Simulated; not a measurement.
# TiCr, PBE with spin-orbit coupling: a self-consistent calculation at fixed positions

Program: an electronic-structure code (development build), plane waves with its own PAW datasets. The cell is a known structure type with other elements put in, at an estimated volume. It was generated, and needn't be a real material.

## Input

Lengths are in Å, energies in eV and positions fractional. Keys for the starting density, mixing and convergence are left out.

```yaml
crystal:
  lattice:
    - [3.02635648, 0.0, 0.0]
    - [-1.51317874, 2.62090282, 0.0]
    - [0.0, 0.0, 2.95617561]
  atoms:
    - { symbol: Ti, position: [0.0, 0.0, 0.0], spin: 1, spin_axis: [0.0, 0.0, 1.0] }
    - { symbol: Cr, position: [0.66667, 0.33333, 0.5], spin: 3, spin_axis: [0.0, 0.0, 1.0] }
kpoints:
  mp_grid: { grid: [7, 7, 6], shift: [0.0, 0.0, 0.0] }
magnetization:
  noncollinear: true
  spin_orbit: true
scf:
  occupations: { method: cold, width: 0.0253 }
hamiltonian:
  pseudopotentials: { kind: paw_fr }
  xc: pbe
basis:
  ecutwfc: 420
```

## Result

- Free energy: -5875.5020 eV per cell, -2937.7510 eV per atom (its zero depends on the PAW datasets)
- Energy extrapolated to zero smearing: -5875.5020 eV per cell
- Valence electrons: 26
- k-points at the start of the run: 48
- Spin: spinor wavefunctions
- Total spin moment of the cell: about (0.0, 0.0, 0.1) μB

Electrons near each atom are the smooth valence density's integral over a sphere (radii in Å: Ti 1.40, Cr 1.40). The spheres may overlap, only waves up to 11 Å⁻¹ are summed, and the values aren't ionic charges. The spin moments are the program's own, under a smooth weight round each atom that overlaps its neighbours', so an atom can show some of a neighbour's spin and they needn't add up to the total.

| Atom | Electrons | Spin moment (x, y, z), μB |
|---|---|---|
| Ti 1 | 12.06 | 0.00, 0.00, 0.01 |
| Cr 2 | 14.37 | 0.00, 0.00, 0.04 |

Long-wave Fourier components of the smooth valence density, as its integral over the cell times exp(-iG·r), in electrons:

| h k l | d, Å | Re | Im |
|---|---|---|---|
| 0 0 1 | 2.956 | -2.06 | 0.00 |
| 1 -1 0 | 2.621 | 2.28 | -7.44 |
| 0 1 0 | 2.621 | 2.28 | -7.44 |
| 1 0 0 | 2.621 | 2.28 | 7.44 |
| 1 -1 1 | 1.961 | 7.93 | 5.57 |
| 1 -1 -1 | 1.961 | 7.93 | 5.57 |
| 0 1 1 | 1.961 | 7.93 | 5.57 |
| 0 1 -1 | 1.961 | 7.93 | 5.57 |
| 1 0 1 | 1.961 | 7.93 | -5.57 |
| 1 0 -1 | 1.961 | 7.93 | -5.57 |
| 2 -1 0 | 1.513 | 7.69 | 0.00 |
| 1 1 0 | 1.513 | 7.69 | 0.00 |
| 1 -2 0 | 1.513 | 7.69 | 0.00 |
| 0 0 2 | 1.478 | 7.10 | 0.00 |

This state isn't known to be the ground state.
